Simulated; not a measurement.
# Zn4Pr4, r2SCAN +U: a self-consistent calculation at fixed positions

Program: an electronic-structure code (development build), plane waves with its own PAW datasets. The cell is disordered. It was generated, and needn't be a real material.

## Input

Lengths are in Å, energies in eV and positions fractional. Keys for the starting density, mixing and convergence are left out.

```yaml
crystal:
  lattice:
    - [7.424125, -0.542574, 0.743777]
    - [-0.909535, 5.157328, -0.035999]
    - [0.1345, -1.396273, 5.466769]
  atoms:
    - { symbol: Zn, position: [0.084813, 0.823622, 0.583349] }
    - { symbol: Zn, position: [0.504764, 0.657693, 0.084668] }
    - { symbol: Zn, position: [0.167351, 0.523705, 0.127416] }
    - { symbol: Zn, position: [0.406264, 0.986005, 0.437551] }
    - { symbol: Pr, position: [0.895477, 0.852127, 0.172626] }
    - { symbol: Pr, position: [0.343408, 0.062031, 0.966916] }
    - { symbol: Pr, position: [0.548942, 0.567708, 0.556084] }
    - { symbol: Pr, position: [0.797169, 0.208395, 0.750475] }
kpoints:
  mp_grid: { grid: [3, 4, 4], shift: [0.5, 0.0, 0.5] }
magnetization:
  spin_polarized: false
scf:
  occupations: { method: gaussian, width: 0.0435 }
hamiltonian:
  pseudopotentials: { kind: paw }
  xc: r2scan
  hubbard:
    projectors: all-electron-ortho-atomic
    sites: [{ species: Pr, l: f, u_eff: 3.59 }]
basis:
  ecutwfc: 500
```

## Result

- Free energy: -41087.4101 eV per cell, -5135.9263 eV per atom (its zero depends on the PAW datasets)
- Energy extrapolated to zero smearing: -41087.4056 eV per cell
- Valence electrons: 100
- k-points at the start of the run: 24
- Spin: not polarised

Electrons near each atom are the smooth valence density's integral over a sphere (radii in Å: Zn 1.40, Pr 1.40). The spheres may overlap, only waves up to 11 Å⁻¹ are summed, and the values aren't ionic charges.

| Atom | Electrons |
|---|---|
| Zn 1 | 11.25 |
| Zn 2 | 11.58 |
| Zn 3 | 11.29 |
| Zn 4 | 11.52 |
| Pr 5 | 10.44 |
| Pr 6 | 10.50 |
| Pr 7 | 10.45 |
| Pr 8 | 10.38 |

Eigenvalues of the Hubbard occupation matrices (for one spin):

- Pr 5 4f: 0.00 0.01 0.01 0.01 0.01 0.01 0.99
- Pr 6 4f: 0.01 0.01 0.01 0.01 0.01 0.01 0.98
- Pr 7 4f: 0.00 0.01 0.01 0.01 0.01 0.01 0.99
- Pr 8 4f: 0.00 0.01 0.01 0.01 0.01 0.01 0.99

Long-wave Fourier components of the smooth valence density, as its integral over the cell times exp(-iG·r), in electrons:

| h k l | d, Å | Re | Im |
|---|---|---|---|
| 1 0 0 | 7.230 | -9.98 | -9.95 |
| 0 0 1 | 5.440 | 2.52 | -5.28 |
| 0 1 0 | 4.942 | 7.00 | 19.3 |
| 1 -1 0 | 4.572 | -2.14 | -3.96 |
| 1 0 1 | 4.526 | -7.45 | -1.44 |
| 1 0 -1 | 4.188 | 9.28 | -4.84 |
| 0 1 -1 | 4.165 | -22.0 | -8.52 |
| 1 -1 1 | 4.068 | 11.6 | 9.06 |
| 1 1 0 | 3.719 | 8.30 | -1.92 |
| 2 0 0 | 3.615 | 11.7 | 4.74 |
| 0 1 1 | 3.300 | 1.80 | 2.31 |
| 2 -1 0 | 3.279 | -12.3 | 5.52 |
| 1 1 -1 | 3.277 | -13.0 | -9.61 |
| 2 -1 1 | 3.139 | 15.4 | -12.9 |

This state isn't known to be the ground state.
